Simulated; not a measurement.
# F6YCs2Na, r2SCAN: a self-consistent calculation at fixed positions

Program: an electronic-structure code (development build), plane waves with its own PAW datasets. The cell is strained, with displaced atoms. It was generated, and needn't be a real material.

## Input

Lengths are in Å, energies in eV and positions fractional. Keys for the starting density, mixing and convergence are left out.

```yaml
crystal:
  lattice:
    - [0.010008, 4.653869, 4.697085]
    - [4.674696, 0.00616, 4.700934]
    - [4.674288, 4.657309, 0.006568]
  atoms:
    - { symbol: F, position: [0.808013, 0.226224, 0.234837] }
    - { symbol: F, position: [0.307719, 0.709527, 0.266466] }
    - { symbol: F, position: [0.27742, 0.699581, 0.767632] }
    - { symbol: F, position: [0.746636, 0.258501, 0.715511] }
    - { symbol: F, position: [0.222543, 0.282409, 0.698632] }
    - { symbol: F, position: [0.791305, 0.736112, 0.278282] }
    - { symbol: "Y", position: [0.03351, 0.986371, 0.994555] }
    - { symbol: Cs, position: [0.231385, 0.248418, 0.289214] }
    - { symbol: Cs, position: [0.762036, 0.762902, 0.698844] }
    - { symbol: Na, position: [0.466701, 0.507055, 0.540966] }
kpoints:
  mp_grid: { grid: [4, 4, 4], shift: [0.5, 0.5, 0.0] }
magnetization:
  spin_polarized: false
scf:
  occupations: { method: cold, width: 0.1117 }
  lower_state_search: "off"
hamiltonian:
  pseudopotentials: { kind: paw }
  xc: r2scan
basis:
  ecutwfc: 500
```

## Result

- Free energy: -21594.9842 eV per cell, -2159.4984 eV per atom (its zero depends on the PAW datasets)
- Energy extrapolated to zero smearing: -21594.9842 eV per cell
- Valence electrons: 80
- k-points at the start of the run: 32
- Spin: not polarised

Electrons near each atom are the smooth valence density's integral over a sphere (radii in Å: F 0.96, Y 1.40, Cs 1.40, Na 1.40). The spheres may overlap, only waves up to 11 Å⁻¹ are summed, and the values aren't ionic charges.

| Atom | Electrons |
|---|---|
| F 1 | 6.70 |
| F 2 | 6.70 |
| F 3 | 6.73 |
| F 4 | 6.69 |
| F 5 | 6.72 |
| F 6 | 6.71 |
| Y 7 | 8.58 |
| Cs 8 | 6.69 |
| Cs 9 | 6.69 |
| Na 10 | 8.73 |

Long-wave Fourier components of the smooth valence density, as the integral over the cell of the density times exp(-iG·r), in electrons:

| h k l | d, Å | Re | Im |
|---|---|---|---|
| 1 1 1 | 5.404 | 2.35 | 0.03 |
| 0 1 0 | 5.394 | -4.49 | 0.66 |
| 0 0 1 | 5.394 | -7.16 | 1.76 |
| 1 0 0 | 5.389 | 2.82 | -3.28 |
| 1 1 0 | 4.696 | 17.0 | 0.46 |
| 0 1 1 | 4.670 | 17.2 | -2.11 |
| 1 0 1 | 4.652 | 16.1 | -4.10 |
| 1 2 1 | 3.315 | 8.60 | -1.24 |
| 1 0 -1 | 3.307 | 7.13 | 3.32 |
| 2 1 1 | 3.306 | 9.84 | -1.42 |
| 0 1 -1 | 3.304 | 8.48 | 4.96 |
| 1 1 2 | 3.299 | 5.88 | -1.77 |
| 1 -1 0 | 3.292 | 9.32 | 9.22 |
| 2 2 1 | 2.830 | -11.0 | -0.54 |

This state isn't known to be the ground state.
